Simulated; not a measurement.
# GeCl6Pb2, HSE06: a self-consistent calculation at fixed positions

Program: an electronic-structure code (development build), plane waves with its own PAW datasets. The cell is a known structure type with other elements put in, then strained and with its atoms displaced. It was generated, and needn't be a real material.

## Input

Lengths are in Å, energies in eV and positions fractional. Keys for the starting density, mixing and convergence are left out.

```yaml
crystal:
  lattice:
    - [-0.126159, 4.849921, 4.964579]
    - [4.94548, 0.22143, 4.616991]
    - [5.134968, 4.69182, 0.031942]
  atoms:
    - { symbol: Ge, position: [0.007203, 0.983189, 0.003043] }
    - { symbol: Cl, position: [0.773472, 0.230156, 0.241221] }
    - { symbol: Cl, position: [0.236429, 0.746731, 0.256381] }
    - { symbol: Cl, position: [0.230061, 0.75576, 0.767891] }
    - { symbol: Cl, position: [0.768617, 0.232383, 0.749186] }
    - { symbol: Cl, position: [0.244056, 0.243612, 0.749876] }
    - { symbol: Cl, position: [0.758216, 0.758725, 0.245489] }
    - { symbol: Pb, position: [0.240825, 0.259451, 0.25419] }
    - { symbol: Pb, position: [0.755803, 0.764066, 0.74327] }
kpoints:
  mp_grid: { grid: [2, 2, 2], shift: [0, 0, 0] }
magnetization:
  spin_polarized: false
scf:
  occupations: { method: fermi_dirac }
hamiltonian:
  pseudopotentials: { kind: paw }
  xc: hse06
basis:
  ecutwfc: 420
```

## Result

The hybrid ran on the mesh above. Its free energy and density were then corrected to a 3×4×3 mesh, by adding the change that a PBE run showed between the two meshes.

- Free energy: -34602.0985 eV per cell, -3844.6776 eV per atom (its zero depends on the PAW datasets)
- Valence electrons: 84
- k-points at the start of the run: 8
- Spin: not polarised

Electrons near each atom are the smooth valence density's integral over a sphere (radii in Å: Ge 1.40, Cl 1.28, Pb 1.40). The spheres may overlap, only waves up to 11 Å⁻¹ are summed, and the values aren't ionic charges.

| Atom | Electrons |
|---|---|
| Ge 1 | 13.24 |
| Cl 2 | 6.22 |
| Cl 3 | 6.27 |
| Cl 4 | 6.24 |
| Cl 5 | 6.26 |
| Cl 6 | 6.24 |
| Cl 7 | 6.27 |
| Pb 8 | 11.64 |
| Pb 9 | 11.63 |

Long-wave Fourier components of the smooth valence density, as its integral over the cell times exp(-iG·r), in electrons:

| h k l | d, Å | Re | Im |
|---|---|---|---|
| 1 0 0 | 5.828 | 16.6 | -0.58 |
| 1 1 1 | 5.643 | 13.1 | 0.53 |
| 0 0 1 | 5.556 | 12.2 | -0.26 |
| 0 1 0 | 5.287 | 14.1 | 1.25 |
| 0 1 1 | 5.095 | 1.88 | 2.88 |
| 1 1 0 | 4.756 | 1.82 | 3.04 |
| 1 0 1 | 4.649 | 1.81 | -1.12 |
| 1 0 -1 | 3.595 | 19.1 | -0.18 |
| 2 1 1 | 3.468 | 18.7 | -0.93 |
| 1 1 2 | 3.463 | 18.7 | -0.37 |
| 1 -1 0 | 3.405 | 18.7 | 0.98 |
| 1 2 1 | 3.369 | 18.3 | -0.17 |
| 0 1 -1 | 3.197 | 17.8 | 0.05 |
| 1 -1 -1 | 3.093 | 7.75 | -1.37 |

This state isn't known to be the ground state.
